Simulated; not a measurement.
# Y4F12, PBE: a self-consistent calculation at fixed positions

Program: an electronic-structure code (development build), plane waves with its own PAW datasets. The cell is strained, with displaced atoms. It was generated, and needn't be a real material.

## Input

Lengths are in Å, energies in eV and positions fractional. Keys for the starting density, mixing and convergence are left out.

```yaml
crystal:
  lattice:
    - [6.477613, -0.08598, -0.052009]
    - [-0.092757, 6.884242, -0.184468]
    - [-0.035978, -0.118286, 4.459596]
  atoms:
    - { symbol: "Y", position: [0.35684, 0.243905, 0.036676] }
    - { symbol: "Y", position: [0.140144, 0.76812, 0.571808] }
    - { symbol: "Y", position: [0.870584, 0.248, 0.445052] }
    - { symbol: "Y", position: [0.644805, 0.738346, 0.95098] }
    - { symbol: F, position: [0.519638, 0.243771, 0.565846] }
    - { symbol: F, position: [0.97376, 0.757968, 0.096642] }
    - { symbol: F, position: [0.024564, 0.237478, 0.897073] }
    - { symbol: F, position: [0.486659, 0.760641, 0.392501] }
    - { symbol: F, position: [0.16563, 0.056095, 0.363716] }
    - { symbol: F, position: [0.342792, 0.933619, 0.880266] }
    - { symbol: F, position: [0.643092, 0.449732, 0.102948] }
    - { symbol: F, position: [0.835116, 0.555274, 0.620075] }
    - { symbol: F, position: [0.824012, 0.939838, 0.630191] }
    - { symbol: F, position: [0.653669, 0.057193, 0.145266] }
    - { symbol: F, position: [0.342306, 0.571586, 0.857215] }
    - { symbol: F, position: [0.174833, 0.440144, 0.351907] }
kpoints:
  mp_grid: { grid: [3, 3, 4], shift: [0.0, 0.5, 0.0] }
magnetization:
  spin_polarized: false
scf:
  occupations: { method: fermi_dirac }
  lower_state_search: "off"
hamiltonian:
  pseudopotentials: { kind: paw }
  xc: pbe
basis:
  ecutwfc: 420
```

## Result

- Free energy: -25126.7283 eV per cell, -1570.4205 eV per atom (its zero depends on the PAW datasets)
- Energy extrapolated to zero smearing: -25126.7283 eV per cell
- Valence electrons: 128
- k-points at the start of the run: 19
- Spin: not polarised

Electrons near each atom are the smooth valence density's integral over a sphere (radii in Å: Y 1.40, F 0.96). The spheres may overlap, only waves up to 11 Å⁻¹ are summed, and the values aren't ionic charges.

| Atom | Electrons |
|---|---|
| Y 1 | 8.82 |
| Y 2 | 8.79 |
| Y 3 | 8.78 |
| Y 4 | 8.93 |
| F 5 | 6.72 |
| F 6 | 6.74 |
| F 7 | 6.75 |
| F 8 | 6.73 |
| F 9 | 6.76 |
| F 10 | 6.79 |
| F 11 | 6.76 |
| F 12 | 6.76 |
| F 13 | 6.74 |
| F 14 | 6.76 |
| F 15 | 6.75 |
| F 16 | 6.74 |

Long-wave Fourier components of the smooth valence density, as its integral over the cell times exp(-iG·r), in electrons:

| h k l | d, Å | Re | Im |
|---|---|---|---|
| 0 1 0 | 6.875 | 2.37 | 1.17 |
| 1 0 0 | 6.475 | -1.93 | -0.41 |
| 1 -1 0 | 4.779 | 2.59 | -0.05 |
| 1 1 0 | 4.651 | -0.24 | -1.65 |
| 0 0 1 | 4.454 | 0.75 | -0.44 |
| 0 1 -1 | 3.833 | 6.71 | 2.51 |
| 1 0 -1 | 3.700 | -12.7 | -2.33 |
| 0 1 1 | 3.650 | -9.24 | 0.44 |
| 1 0 1 | 3.641 | -12.6 | 0.20 |
| 0 2 0 | 3.438 | -12.5 | -0.32 |
| 1 -1 1 | 3.299 | 11.3 | -0.90 |
| 1 1 -1 | 3.298 | -9.34 | -3.53 |
| 2 0 0 | 3.238 | -2.05 | -0.68 |
| 1 -1 -1 | 3.219 | 9.94 | -0.23 |

This state isn't known to be the ground state.
